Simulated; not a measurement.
# IrLi2Ge2, r2SCANh: a self-consistent calculation at fixed positions

Program: an electronic-structure code (development build), plane waves with its own PAW datasets. The cell is a known structure type with other elements put in, at an estimated volume. It was generated, and needn't be a real material.

## Input

Lengths are in Å, energies in eV and positions fractional. Keys for the starting density, mixing and convergence are left out.

```yaml
crystal:
  lattice:
    - [0.0, 3.18318, 0.0]
    - [4.287385, 0.0, 0.0]
    - [2.143693, 1.59159, -5.169375]
  atoms:
    - { symbol: Ir, position: [0.0, 0.5, 0.0] }
    - { symbol: Li, position: [0.293, 0.793, 0.414] }
    - { symbol: Li, position: [0.707, 0.207, 0.586] }
    - { symbol: Ge, position: [0.356, 0.356, 0.288] }
    - { symbol: Ge, position: [0.644, 0.644, 0.712] }
kpoints:
  mp_grid: { grid: [4, 3, 2], shift: [0, 0, 0] }
magnetization:
  spin_polarized: false
scf:
  occupations: { method: cold, width: 0.0101 }
hamiltonian:
  pseudopotentials: { kind: paw }
  xc: r2scanh
basis:
  ecutwfc: 500
```

## Result

The hybrid ran on the mesh above. Its free energy and density were then corrected to a 6×5×4 mesh, by adding the change that an r2SCAN run showed between the two meshes.

- Free energy: -20958.0551 eV per cell, -4191.6110 eV per atom (its zero depends on the PAW datasets)
- Valence electrons: 51
- k-points at the start of the run: 14
- Spin: not polarised

Electrons near each atom are the smooth valence density's integral over a sphere (radii in Å: Ir 1.40, Li 1.40, Ge 1.40). The spheres may overlap, only waves up to 11 Å⁻¹ are summed, and the values aren't ionic charges.

| Atom | Electrons |
|---|---|
| Ir 1 | 16.88 |
| Li 2 | 3.58 |
| Li 3 | 3.58 |
| Ge 4 | 13.89 |
| Ge 5 | 13.89 |

Long-wave Fourier components of the smooth valence density, as its integral over the cell times exp(-iG·r), in electrons:

| h k l | d, Å | Re | Im |
|---|---|---|---|
| 0 0 1 | 5.169 | 4.19 | 0.00 |
| 0 1 1 | 3.960 | -24.9 | 0.00 |
| 0 1 0 | 3.960 | -24.9 | 0.00 |
| 1 0 0 | 3.042 | -2.73 | 0.00 |
| 1 0 1 | 3.042 | -2.73 | 0.00 |
| 0 1 2 | 2.686 | 5.18 | 0.00 |
| 0 1 -1 | 2.686 | 5.19 | 0.00 |
| 0 0 2 | 2.585 | -5.30 | 0.00 |
| 1 1 1 | 2.556 | 5.81 | 0.00 |
| 1 -1 0 | 2.556 | 5.82 | 0.00 |
| 1 0 2 | 2.338 | 24.6 | 0.00 |
| 1 0 -1 | 2.338 | 24.6 | 0.00 |
| 1 1 0 | 2.291 | -8.31 | 0.00 |
| 1 1 2 | 2.291 | -8.30 | 0.00 |

This state isn't known to be the ground state.
